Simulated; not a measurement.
# YO3Co, PBE +U: a self-consistent calculation at fixed positions

Program: an electronic-structure code (development build), plane waves with its own PAW datasets. The cell is a known structure type with other elements put in, then strained and with its atoms displaced. It was generated, and needn't be a real material.

## Input

Lengths are in Å, energies in eV and positions fractional. Keys for the starting density, mixing and convergence are left out.

```yaml
crystal:
  lattice:
    - [3.693355, -0.013781, 0.046856]
    - [-0.013781, 3.786423, 0.010507]
    - [0.046856, 0.010507, 3.763457]
  atoms:
    - { symbol: "Y", position: [0.990725, 0.005253, 0.985106] }
    - { symbol: O, position: [0.511654, 0.490528, 0.987288] }
    - { symbol: O, position: [0.996093, 0.503867, 0.504262] }
    - { symbol: O, position: [0.512349, 0.001187, 0.507474] }
    - { symbol: Co, position: [0.505768, 0.494823, 0.508795], spin: 3.0 }
kpoints:
  mp_grid: { grid: [5, 5, 5], shift: [0.0, 0.5, 0.5] }
magnetization:
  spin_polarized: true
scf:
  occupations: { method: fermi_dirac, width: 0.1256 }
  lower_state_search: "off"
hamiltonian:
  pseudopotentials: { kind: paw }
  xc: pbe
  hubbard:
    projectors: all-electron-ortho-atomic
    sites: [{ l: d, u_eff: 1.1, site: 4 }]
    double_counting: amf
basis:
  ecutwfc: 420
```

## Result

- Free energy: -10680.2765 eV per cell, -2136.0553 eV per atom (its zero depends on the PAW datasets)
- Energy extrapolated to zero smearing: -10680.2377 eV per cell
- Valence electrons: 46
- k-points at the start of the run: 63
- Spin: collinear, with every site's spin moment under 0.01 μB

Electrons near each atom are the smooth valence density's integral over a sphere (radii in Å: Y 1.40, O 0.95, Co 1.39). The spheres may overlap, only waves up to 11 Å⁻¹ are summed, and the values aren't ionic charges.

| Atom | Electrons |
|---|---|
| Y 1 | 8.67 |
| O 2 | 5.73 |
| O 3 | 5.74 |
| O 4 | 5.72 |
| Co 5 | 18.34 |

Eigenvalues of the Hubbard occupation matrices (spin up; spin down):

- Co 5 3d: 0.35 0.37 0.97 0.98 0.98; 0.35 0.37 0.97 0.98 0.98

Long-wave Fourier components of the smooth valence density, as the integral over the cell of the density times exp(-iG·r), in electrons:

| h k l | d, Å | Re | Im |
|---|---|---|---|
| 0 1 0 | 3.786 | -12.3 | -0.88 |
| 0 0 1 | 3.763 | -12.3 | 2.15 |
| 1 0 0 | 3.692 | -12.2 | 1.76 |
| 0 1 1 | 2.676 | 12.1 | -0.56 |
| 1 0 1 | 2.669 | 11.9 | -0.91 |
| 0 1 -1 | 2.661 | 11.9 | 0.38 |
| 1 -1 0 | 2.653 | 11.9 | -0.84 |
| 1 1 0 | 2.634 | 11.9 | 0.38 |
| 1 0 -1 | 2.603 | 11.8 | 0.36 |
| 1 -1 1 | 2.183 | 3.26 | 1.40 |
| 1 1 1 | 2.180 | 3.20 | 0.69 |
| 1 -1 -1 | 2.154 | 3.03 | -0.41 |
| 1 1 -1 | 2.136 | 3.01 | -1.10 |
| 0 2 0 | 1.893 | 19.9 | 0.58 |

This state isn't known to be the ground state.
